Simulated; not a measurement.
# Ca2H2I2Re, a composed functional: a self-consistent calculation at fixed positions

Program: an electronic-structure code (development build), plane waves with its own PAW datasets. The cell is a crystal's, with a point defect. It was generated, and needn't be a real material.

## Input

Lengths are in Å, energies in eV and positions fractional. Keys for the starting density, mixing and convergence are left out.

```yaml
crystal:
  lattice:
    - [4.082124, -0.011591, 0.011797]
    - [-0.011591, 4.101933, -0.00106]
    - [0.025908, -0.002329, 8.924317]
  atoms:
    - { symbol: Ca, position: [0.985815, 0.482403, 0.157749] }
    - { symbol: Ca, position: [0.506407, 0.029502, 0.829006] }
    - { symbol: H, position: [0.979965, 0.015498, 0.012086] }
    - { symbol: H, position: [0.54198, 0.468027, 0.004194] }
    - { symbol: I, position: [0.997971, 0.529215, 0.68935] }
    - { symbol: I, position: [0.562395, 0.027172, 0.319191] }
    - { symbol: Re, position: [0.447295, 0.489641, 0.473372] }
kpoints:
  mp_grid: { grid: [3, 3, 1], shift: [0, 0, 0] }
magnetization:
  spin_polarized: false
scf:
  occupations: { method: gaussian, width: 0.0828 }
hamiltonian:
  pseudopotentials: { kind: paw }
  xc:
    exchange: pbe
    correlation: pbe
    exx: { coeff: 0.299, omega: 0.225 }
basis:
  ecutwfc: 420
```

## Result

The hybrid ran on the mesh above. Its free energy and density were then corrected to a 5×5×2 mesh, by adding the change that a PBE run showed between the two meshes.

- Free energy: -29573.0305 eV per cell, -4224.7186 eV per atom (its zero depends on the PAW datasets)
- Valence electrons: 71
- k-points at the start of the run: 5
- Spin: not polarised

Electrons near each atom are the smooth valence density's integral over a sphere (radii in Å: Ca 1.40, H 0.66, I 1.40, Re 1.40). The spheres may overlap, only waves up to 11 Å⁻¹ are summed, and the values aren't ionic charges.

| Atom | Electrons |
|---|---|
| Ca 1 | 8.40 |
| Ca 2 | 8.34 |
| H 3 | 0.63 |
| H 4 | 0.63 |
| I 5 | 15.22 |
| I 6 | 15.40 |
| Re 7 | 13.74 |

Long-wave Fourier components of the smooth valence density, as its integral over the cell times exp(-iG·r), in electrons:

| h k l | d, Å | Re | Im |
|---|---|---|---|
| 0 0 1 | 8.924 | -15.0 | -1.77 |
| 0 0 2 | 4.462 | -12.2 | 3.99 |
| 0 1 0 | 4.102 | -10.8 | -2.92 |
| 1 0 0 | 4.082 | -9.07 | 2.70 |
| 0 1 -1 | 3.728 | 12.4 | 8.12 |
| 0 1 1 | 3.726 | 5.33 | -9.21 |
| 1 0 1 | 3.720 | 13.7 | 13.3 |
| 1 0 -1 | 3.704 | 6.36 | -9.19 |
| 1 0 2 | 3.021 | -9.52 | -31.7 |
| 0 1 -2 | 3.021 | -10.8 | -21.4 |
| 0 1 2 | 3.019 | -4.73 | 21.1 |
| 1 0 -2 | 3.003 | -6.22 | 21.3 |
| 0 0 3 | 2.975 | 2.23 | -7.18 |
| 1 -1 0 | 2.902 | -20.8 | 1.47 |

This state isn't known to be the ground state.
